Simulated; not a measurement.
# AlP, a composed functional: a self-consistent calculation at fixed positions

Program: an electronic-structure code (development build), plane waves with its own PAW datasets. The cell is a known structure type with other elements put in, at an estimated volume. It was generated, and needn't be a real material.

## Input

Lengths are in Å, energies in eV and positions fractional. Keys for the starting density, mixing and convergence are left out.

```yaml
crystal:
  lattice:
    - [0.0, 3.481894, 0.0]
    - [3.481894, 0.0, 0.0]
    - [1.740947, 1.740947, -2.709806]
  atoms:
    - { symbol: Al, position: [0.0, 0.0, 0.0] }
    - { symbol: P, position: [0.428, 0.428, 0.144] }
kpoints:
  mp_grid: { grid: [6, 6, 7], shift: [0.0, 0.0, 0.5] }
magnetization:
  spin_polarized: false
scf:
  occupations: { method: fermi_dirac }
  lower_state_search: "off"
hamiltonian:
  pseudopotentials: { kind: paw }
  xc:
    exchange: { pbe: { weight: 1.0, kappa: 0.856, mu: 0.1481 } }
    correlation: pbesol
basis:
  ecutwfc: 420
```

## Result

- Free energy: -1274.4874 eV per cell, -637.2437 eV per atom (its zero depends on the PAW datasets)
- Energy extrapolated to zero smearing: -1274.4768 eV per cell
- Valence electrons: 8
- k-points at the start of the run: 76
- Spin: not polarised

Electrons near each atom are the smooth valence density's integral over a sphere (radii in Å: Al 1.40, P 1.39). The spheres may overlap, only waves up to 11 Å⁻¹ are summed, and the values aren't ionic charges.

| Atom | Electrons |
|---|---|
| Al 1 | 2.26 |
| P 2 | 4.77 |

Long-wave Fourier components of the smooth valence density, as its integral over the cell times exp(-iG·r), in electrons:

| h k l | d, Å | Re | Im |
|---|---|---|---|
| 0 1 0 | 2.929 | -1.14 | -0.82 |
| 0 1 1 | 2.929 | -1.14 | 0.82 |
| 1 0 0 | 2.929 | -1.14 | -0.82 |
| 1 0 1 | 2.929 | -1.14 | 0.82 |
| 0 0 1 | 2.710 | 1.14 | -1.07 |
| 1 1 1 | 2.462 | 1.11 | 0.00 |
| 1 -1 0 | 2.462 | 1.11 | 0.00 |
| 1 1 0 | 1.822 | -0.13 | 0.02 |
| 1 1 2 | 1.822 | -0.12 | -0.02 |
| 1 -1 1 | 1.822 | -0.12 | -0.02 |
| 1 -1 -1 | 1.822 | -0.12 | 0.02 |
| 0 2 1 | 1.741 | -0.20 | 0.00 |
| 2 0 1 | 1.741 | -0.20 | 0.00 |
| 0 1 2 | 1.604 | -0.12 | -0.16 |

This state isn't known to be the ground state.
